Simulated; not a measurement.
# Ta12N12, r2SCAN: a self-consistent calculation at fixed positions

Program: an electronic-structure code (development build), plane waves with its own PAW datasets. The cell is disordered. It was generated, and needn't be a real material.

## Input

Lengths are in Å, energies in eV and positions fractional. Keys for the starting density, mixing and convergence are left out.

```yaml
crystal:
  lattice:
    - [7.269135, 1.170872, 0.743539]
    - [-0.442402, 7.188712, 0.21304]
    - [-0.581079, 0.98124, 5.877498]
  atoms:
    - { symbol: Ta, position: [0.720863, 0.407305, 0.019649] }
    - { symbol: Ta, position: [0.266198, 0.899016, 0.85731] }
    - { symbol: Ta, position: [0.755479, 0.463764, 0.507779] }
    - { symbol: Ta, position: [0.060774, 0.189039, 0.034613] }
    - { symbol: "N", position: [0.470196, 0.462784, 0.404979] }
    - { symbol: "N", position: [0.818061, 0.940927, 0.081643] }
    - { symbol: "N", position: [0.962572, 0.442993, 0.77611] }
    - { symbol: "N", position: [0.54047, 0.273136, 0.299348] }
    - { symbol: "N", position: [0.200199, 0.624839, 0.659525] }
    - { symbol: "N", position: [0.491853, 0.625839, 0.889015] }
    - { symbol: "N", position: [0.80381, 0.722469, 0.244269] }
    - { symbol: "N", position: [0.603595, 0.204658, 0.566783] }
    - { symbol: "N", position: [0.363499, 0.154113, 0.381447] }
    - { symbol: "N", position: [0.998459, 0.595511, 0.340375] }
    - { symbol: "N", position: [0.542794, 0.633103, 0.166879] }
    - { symbol: "N", position: [0.618244, 0.84424, 0.846922] }
    - { symbol: Ta, position: [0.867546, 0.0283, 0.556412] }
    - { symbol: Ta, position: [0.26534, 0.531601, 0.131165] }
    - { symbol: Ta, position: [0.412952, 0.363161, 0.773818] }
    - { symbol: Ta, position: [0.508088, 0.783472, 0.527543] }
    - { symbol: Ta, position: [0.11839, 0.303342, 0.51808] }
    - { symbol: Ta, position: [0.156634, 0.844232, 0.339412] }
    - { symbol: Ta, position: [0.944834, 0.710804, 0.910842] }
    - { symbol: Ta, position: [0.523282, 0.039182, 0.106274] }
kpoints:
  mp_grid: { grid: [3, 3, 3], shift: [0.5, 0.0, 0.5] }
magnetization:
  spin_polarized: false
scf:
  occupations: { method: cold, width: 0.0247 }
  lower_state_search: "off"
hamiltonian:
  pseudopotentials: { kind: paw }
  xc: r2scan
basis:
  ecutwfc: 500
```

## Result

- Free energy: -123929.2151 eV per cell, -5163.7173 eV per atom (its zero depends on the PAW datasets)
- Energy extrapolated to zero smearing: -123929.2156 eV per cell
- Valence electrons: 216
- k-points at the start of the run: 14
- Spin: not polarised

Electrons near each atom are the smooth valence density's integral over a sphere (radii in Å: Ta 1.40, N 1.02). The spheres may overlap, only waves up to 11 Å⁻¹ are summed, and the values aren't ionic charges.

| Atom | Electrons |
|---|---|
| Ta 1 | 11.37 |
| Ta 2 | 11.23 |
| Ta 3 | 11.45 |
| Ta 4 | 11.11 |
| N 5 | 4.99 |
| N 6 | 4.72 |
| N 7 | 4.94 |
| N 8 | 5.04 |
| N 9 | 4.69 |
| N 10 | 4.96 |
| N 11 | 4.83 |
| N 12 | 4.90 |
| N 13 | 4.76 |
| N 14 | 4.93 |
| N 15 | 4.79 |
| N 16 | 4.69 |
| Ta 17 | 11.06 |
| Ta 18 | 11.48 |
| Ta 19 | 11.40 |
| Ta 20 | 11.25 |
| Ta 21 | 11.30 |
| Ta 22 | 11.28 |
| Ta 23 | 11.32 |
| Ta 24 | 11.29 |

Long-wave Fourier components of the smooth valence density, as its integral over the cell times exp(-iG·r), in electrons:

| h k l | d, Å | Re | Im |
|---|---|---|---|
| 1 0 0 | 7.362 | -6.82 | -4.06 |
| 0 1 0 | 7.029 | -14.1 | 4.21 |
| 0 0 1 | 5.868 | 2.30 | -2.57 |
| 1 1 0 | 5.349 | 4.95 | -1.36 |
| 0 1 1 | 5.016 | 2.48 | 5.36 |
| 1 -1 0 | 4.855 | 0.79 | -5.23 |
| 1 0 1 | 4.610 | 0.00 | 0.58 |
| 1 0 -1 | 4.567 | -0.42 | -3.18 |
| 1 1 1 | 4.303 | 2.17 | 2.31 |
| 0 1 -1 | 4.123 | 1.27 | 9.52 |
| 1 -1 -1 | 4.004 | 5.81 | -4.73 |
| 2 0 0 | 3.681 | 9.99 | -4.12 |
| 1 1 -1 | 3.677 | -8.32 | 1.09 |
| 1 -1 1 | 3.523 | -5.60 | -3.70 |

This state isn't known to be the ground state.
